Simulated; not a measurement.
# OsCaBa2O6, PBE +U: a self-consistent calculation at fixed positions

Program: an electronic-structure code (development build), plane waves with its own PAW datasets. The cell is a known structure type with other elements put in, at an estimated volume. It was generated, and needn't be a real material.

## Input

Lengths are in Å, energies in eV and positions fractional. Keys for the starting density, mixing and convergence are left out.

```yaml
crystal:
  lattice:
    - [0.0, 4.18613864, 4.18613864]
    - [4.18613864, 0.0, 4.18613864]
    - [4.18613864, 4.18613864, 0.0]
  atoms:
    - { symbol: Os, position: [0.0, 0.0, 0.0], spin: 2.0 }
    - { symbol: Ca, position: [0.5, 0.5, 0.5] }
    - { symbol: Ba, position: [0.25, 0.25, 0.25] }
    - { symbol: Ba, position: [0.75, 0.75, 0.75] }
    - { symbol: O, position: [0.77232734, 0.22767266, 0.22767266] }
    - { symbol: O, position: [0.22767266, 0.77232734, 0.77232734] }
    - { symbol: O, position: [0.22767266, 0.77232734, 0.22767266] }
    - { symbol: O, position: [0.77232734, 0.22767266, 0.77232734] }
    - { symbol: O, position: [0.22767266, 0.22767266, 0.77232734] }
    - { symbol: O, position: [0.77232734, 0.77232734, 0.22767266] }
kpoints:
  mp_grid: { grid: [4, 4, 4], shift: [0.0, 0.0, 0.0] }
magnetization:
  spin_polarized: true
scf:
  occupations: { method: fermi_dirac }
hamiltonian:
  pseudopotentials: { kind: paw }
  xc: pbe
  hubbard:
    projectors: all-electron-ortho-atomic
    sites: [{ species: Os, l: d, u_eff: 1.43 }]
basis:
  ecutwfc: 420
```

## Result

- Free energy: -28511.6734 eV per cell, -2851.1673 eV per atom (its zero depends on the PAW datasets)
- Energy extrapolated to zero smearing: -28511.6107 eV per cell
- Valence electrons: 82
- k-points at the start of the run: 8
- Spin: collinear
- Total spin moment of the cell: about 2.0 μB

Electrons near each atom are the smooth valence density's integral over a sphere (radii in Å: Os 1.40, Ca 1.40, Ba 1.40, O 0.95). The spheres may overlap, only waves up to 11 Å⁻¹ are summed, and the values aren't ionic charges. The spin moments are the program's own, from other spheres that don't overlap.

| Atom | Electrons | Spin moment, μB |
|---|---|---|
| Os 1 | 15.98 | 0.85 |
| Ca 2 | 8.79 | 0.01 |
| Ba 3 | 7.36 | 0.01 |
| Ba 4 | 7.36 | 0.01 |
| O 5 | 5.72 | 0.06 |
| O 6 | 5.72 | 0.06 |
| O 7 | 5.72 | 0.06 |
| O 8 | 5.72 | 0.06 |
| O 9 | 5.72 | 0.06 |
| O 10 | 5.72 | 0.06 |

Eigenvalues of the Hubbard occupation matrices (spin up; spin down):

- Os 1 5d: 0.48 0.48 0.84 0.84 0.84; 0.43 0.43 0.43 0.46 0.46

Long-wave Fourier components of the smooth valence density, as its integral over the cell times exp(-iG·r), in electrons:

| h k l | d, Å | Re | Im |
|---|---|---|---|
| 0 0 1 | 4.834 | 9.21 | 0.00 |
| 0 1 0 | 4.834 | 9.21 | 0.00 |
| 1 0 0 | 4.834 | 9.21 | 0.00 |
| 1 1 1 | 4.834 | 9.21 | 0.00 |
| 0 1 1 | 4.186 | 18.5 | 0.00 |
| 1 0 1 | 4.186 | 18.5 | 0.00 |
| 1 1 0 | 4.186 | 18.5 | 0.00 |
| 0 1 -1 | 2.960 | 12.7 | 0.00 |
| 1 0 -1 | 2.960 | 12.7 | 0.00 |
| 1 1 2 | 2.960 | 12.7 | 0.00 |
| 1 2 1 | 2.960 | 12.7 | 0.00 |
| 1 -1 0 | 2.960 | 12.7 | 0.00 |
| 2 1 1 | 2.960 | 12.7 | 0.00 |
| 0 1 2 | 2.524 | 1.40 | 0.00 |

This state isn't known to be the ground state.
